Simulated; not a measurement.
# PdHgBr6Cs2, HSE06: a self-consistent calculation at fixed positions

Program: an electronic-structure code (development build), plane waves with its own PAW datasets. The cell is a known structure type with other elements put in, at an estimated volume. It was generated, and needn't be a real material.

## Input

Lengths are in Å, energies in eV and positions fractional. Keys for the starting density, mixing and convergence are left out.

```yaml
crystal:
  lattice:
    - [0.0, 7.653839, 0.0]
    - [7.653839, 0.0, 0.0]
    - [3.82692, 3.82692, -5.59929]
  atoms:
    - { symbol: Pd, position: [0.0, 0.0, 0.0] }
    - { symbol: Hg, position: [0.5, 0.5, 0.0] }
    - { symbol: Br, position: [0.288, 0.288, 0.424] }
    - { symbol: Br, position: [0.712, 0.712, 0.576] }
    - { symbol: Cs, position: [0.75, 0.25, 0.5] }
    - { symbol: Cs, position: [0.25, 0.75, 0.5] }
    - { symbol: Br, position: [0.218, 0.218, 0.0] }
    - { symbol: Br, position: [0.218, 0.782, 0.0] }
    - { symbol: Br, position: [0.782, 0.782, 0.0] }
    - { symbol: Br, position: [0.782, 0.218, 0.0] }
kpoints:
  mp_grid: { grid: [2, 2, 2], shift: [0, 0, 0] }
magnetization:
  spin_polarized: false
scf:
  occupations: { method: methfessel_paxton, width: 0.0246 }
hamiltonian:
  pseudopotentials: { kind: paw }
  xc: hse06
basis:
  ecutwfc: 420
```

## Result

The hybrid ran on the mesh above. Its free energy and density were then corrected to a 3×3×3 mesh, by adding the change that a PBE run showed between the two meshes.

- Free energy: -48864.1538 eV per cell, -4886.4154 eV per atom (its zero depends on the PAW datasets)
- Valence electrons: 98
- k-points at the start of the run: 4
- Spin: not polarised

Electrons near each atom are the smooth valence density's integral over a sphere (radii in Å: Pd 1.40, Hg 1.40, Br 1.40, Cs 1.40). The spheres may overlap, only waves up to 11 Å⁻¹ are summed, and the values aren't ionic charges.

| Atom | Electrons |
|---|---|
| Pd 1 | 17.56 |
| Hg 2 | 18.67 |
| Br 3 | 6.18 |
| Br 4 | 6.18 |
| Cs 5 | 6.68 |
| Cs 6 | 6.68 |
| Br 7 | 6.20 |
| Br 8 | 6.20 |
| Br 9 | 6.20 |
| Br 10 | 6.20 |

Long-wave Fourier components of the smooth valence density, as its integral over the cell times exp(-iG·r), in electrons:

| h k l | d, Å | Re | Im |
|---|---|---|---|
| 0 1 0 | 6.319 | 0.37 | 0.00 |
| 1 0 0 | 6.319 | 0.37 | 0.00 |
| 0 1 1 | 6.319 | 0.37 | 0.00 |
| 1 0 1 | 6.319 | 0.37 | 0.00 |
| 0 0 1 | 5.599 | 32.5 | 0.00 |
| 1 1 1 | 5.412 | 31.7 | 0.00 |
| 1 -1 0 | 5.412 | 31.7 | 0.00 |
| 1 1 0 | 3.891 | 30.6 | 0.00 |
| 1 -1 1 | 3.891 | 30.6 | 0.00 |
| 1 1 2 | 3.891 | 30.6 | 0.00 |
| 1 -1 -1 | 3.891 | 30.6 | 0.00 |
| 0 2 1 | 3.827 | 30.0 | 0.00 |
| 2 0 1 | 3.827 | 30.0 | 0.00 |
| 0 1 -1 | 3.355 | 6.36 | 0.00 |

This state isn't known to be the ground state.
